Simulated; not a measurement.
# Sb2Na2Ti2O, PBE +U: a self-consistent calculation at fixed positions

Program: an electronic-structure code (development build), plane waves with its own PAW datasets. The cell is strained, with displaced atoms. It was generated, and needn't be a real material.

## Input

Lengths are in Å, energies in eV and positions fractional. Keys for the starting density, mixing and convergence are left out.

```yaml
crystal:
  lattice:
    - [0.078325, 4.127669, 0.060732]
    - [4.104268, 0.078325, -0.016368]
    - [2.123929, 1.981917, -8.43559]
  atoms:
    - { symbol: Sb, position: [0.145138, 0.135228, 0.749991] }
    - { symbol: Sb, position: [0.887585, 0.897314, 0.238722] }
    - { symbol: Na, position: [0.32021, 0.31327, 0.362528] }
    - { symbol: Na, position: [0.697941, 0.687446, 0.623684] }
    - { symbol: Ti, position: [0.473435, 0.998195, 0.99499], spin: 0.3 }
    - { symbol: Ti, position: [0.988186, 0.511816, 0.997301], spin: 0.3 }
    - { symbol: O, position: [0.495794, 0.496811, 0.99812] }
kpoints:
  mp_grid: { grid: [5, 5, 2], shift: [0.5, 0.5, 0.5] }
magnetization:
  spin_polarized: true
scf:
  occupations: { method: gaussian, width: 0.0538 }
  lower_state_search: "off"
hamiltonian:
  pseudopotentials: { kind: paw }
  xc: pbe
  hubbard:
    projectors: all-electron-ortho-atomic
    sites: [{ species: Ti, l: d, u: 3.98, j: 0.7 }]
basis:
  ecutwfc: 420
```

## Result

- Free energy: -21508.0628 eV per cell, -3072.5804 eV per atom (its zero depends on the PAW datasets)
- Valence electrons: 78
- Spin: collinear
- Total spin moment of the cell: about 2.0 μB

Electrons near each atom are the smooth valence density's integral over a sphere (radii in Å: Sb 1.40, Na 1.40, Ti 1.40, O 0.95). The spheres may overlap, only waves up to 11 Å⁻¹ are summed, and the values aren't ionic charges. The spin moments are the program's own, from other spheres that don't overlap.

| Atom | Electrons | Spin moment, μB |
|---|---|---|
| Sb 1 | 13.29 | -0.10 |
| Sb 2 | 13.31 | -0.10 |
| Na 3 | 8.31 | -0.01 |
| Na 4 | 8.30 | -0.01 |
| Ti 5 | 11.06 | 0.75 |
| Ti 6 | 11.03 | 0.77 |
| O 7 | 5.76 | -0.04 |

Long-wave Fourier components of the smooth valence density, as its integral over the cell times exp(-iG·r), in electrons:

| h k l | d, Å | Re | Im |
|---|---|---|---|
| 0 0 1 | 8.455 | 17.3 | 0.14 |
| 0 0 2 | 4.227 | -0.44 | -0.70 |
| 1 0 0 | 4.034 | 4.68 | -2.21 |
| 0 1 1 | 3.994 | 4.34 | -0.56 |
| 1 0 1 | 3.980 | 5.21 | -2.16 |
| 0 1 0 | 3.978 | 5.29 | -0.97 |
| 1 0 -1 | 3.376 | -5.30 | -0.12 |
| 0 1 2 | 3.330 | -4.87 | 2.22 |
| 0 1 -1 | 3.303 | -4.16 | 1.65 |
| 1 0 2 | 3.283 | -3.57 | -0.41 |
| 1 1 1 | 2.966 | 20.8 | -4.58 |
| 1 -1 0 | 2.854 | 20.6 | -2.82 |
| 0 0 3 | 2.818 | 26.2 | 2.26 |
| 1 1 0 | 2.811 | -18.4 | -0.54 |

This state isn't known to be the ground state.
